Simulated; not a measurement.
# Li2Ga4Pd2, r2SCAN: a self-consistent calculation at fixed positions

Program: an electronic-structure code (development build), plane waves with its own PAW datasets. The cell is strained, with displaced atoms. It was generated, and needn't be a real material.

## Input

Lengths are in Å, energies in eV and positions fractional. Keys for the starting density, mixing and convergence are left out.

```yaml
crystal:
  lattice:
    - [-3.096506, 6.368989, 2.888769]
    - [3.173549, 0.002312, 2.961188]
    - [3.206202, 3.254513, -0.030341]
  atoms:
    - { symbol: Li, position: [0.04492, 0.024033, 0.973408], spin: 0.0 }
    - { symbol: Li, position: [0.479871, 0.467384, 0.003478], spin: 0.0 }
    - { symbol: Ga, position: [0.148124, 0.35986, 0.237956], spin: 0.0 }
    - { symbol: Ga, position: [0.631724, 0.864104, 0.241077], spin: 0.0 }
    - { symbol: Ga, position: [0.378198, 0.163186, 0.777375], spin: 0.0 }
    - { symbol: Ga, position: [0.881842, 0.604742, 0.785625], spin: 0.0 }
    - { symbol: Pd, position: [0.265518, 0.743377, 0.50511], spin: 1.0 }
    - { symbol: Pd, position: [0.777863, 0.321562, 0.512258], spin: 1.0 }
kpoints:
  mp_grid: { grid: [3, 5, 5], shift: [0.5, 0.0, 0.0] }
magnetization:
  spin_polarized: true
scf:
  occupations: { method: fermi_dirac }
hamiltonian:
  pseudopotentials: { kind: paw }
  xc: r2scan
basis:
  ecutwfc: 500
```

## Result

- Free energy: -29546.0576 eV per cell, -3693.2572 eV per atom (its zero depends on the PAW datasets)
- Energy extrapolated to zero smearing: -29546.0192 eV per cell
- Valence electrons: 94
- k-points at the start of the run: 38
- Spin: collinear, with every site's spin moment under 0.01 μB

Electrons near each atom are the smooth valence density's integral over a sphere (radii in Å: Li 1.40, Ga 1.40, Pd 1.40). The spheres may overlap, only waves up to 11 Å⁻¹ are summed, and the values aren't ionic charges.

| Atom | Electrons |
|---|---|
| Li 1 | 2.96 |
| Li 2 | 2.98 |
| Ga 3 | 12.10 |
| Ga 4 | 12.02 |
| Ga 5 | 12.12 |
| Ga 6 | 12.05 |
| Pd 7 | 17.49 |
| Pd 8 | 17.42 |

Long-wave Fourier components of the smooth valence density, as its integral over the cell times exp(-iG·r), in electrons:

| h k l | d, Å | Re | Im |
|---|---|---|---|
| 1 0 0 | 7.073 | 0.43 | -2.24 |
| 1 0 1 | 3.891 | -1.60 | 0.85 |
| 0 1 1 | 3.820 | 8.41 | -5.36 |
| 0 0 1 | 3.640 | -17.3 | 1.41 |
| 0 1 0 | 3.630 | -8.85 | -2.05 |
| 1 -1 0 | 3.594 | -17.8 | -2.18 |
| 1 1 1 | 3.592 | -25.9 | 10.8 |
| 2 0 0 | 3.537 | -23.9 | 6.89 |
| 2 0 1 | 3.218 | -9.96 | -1.03 |
| 1 -1 -1 | 3.170 | -8.82 | 2.60 |
| 1 1 0 | 2.958 | -11.5 | -5.79 |
| 2 -1 0 | 2.899 | 2.12 | -5.46 |
| 1 0 -1 | 2.829 | 0.27 | -1.69 |
| 2 1 1 | 2.812 | -3.53 | 2.14 |

This state isn't known to be the ground state.
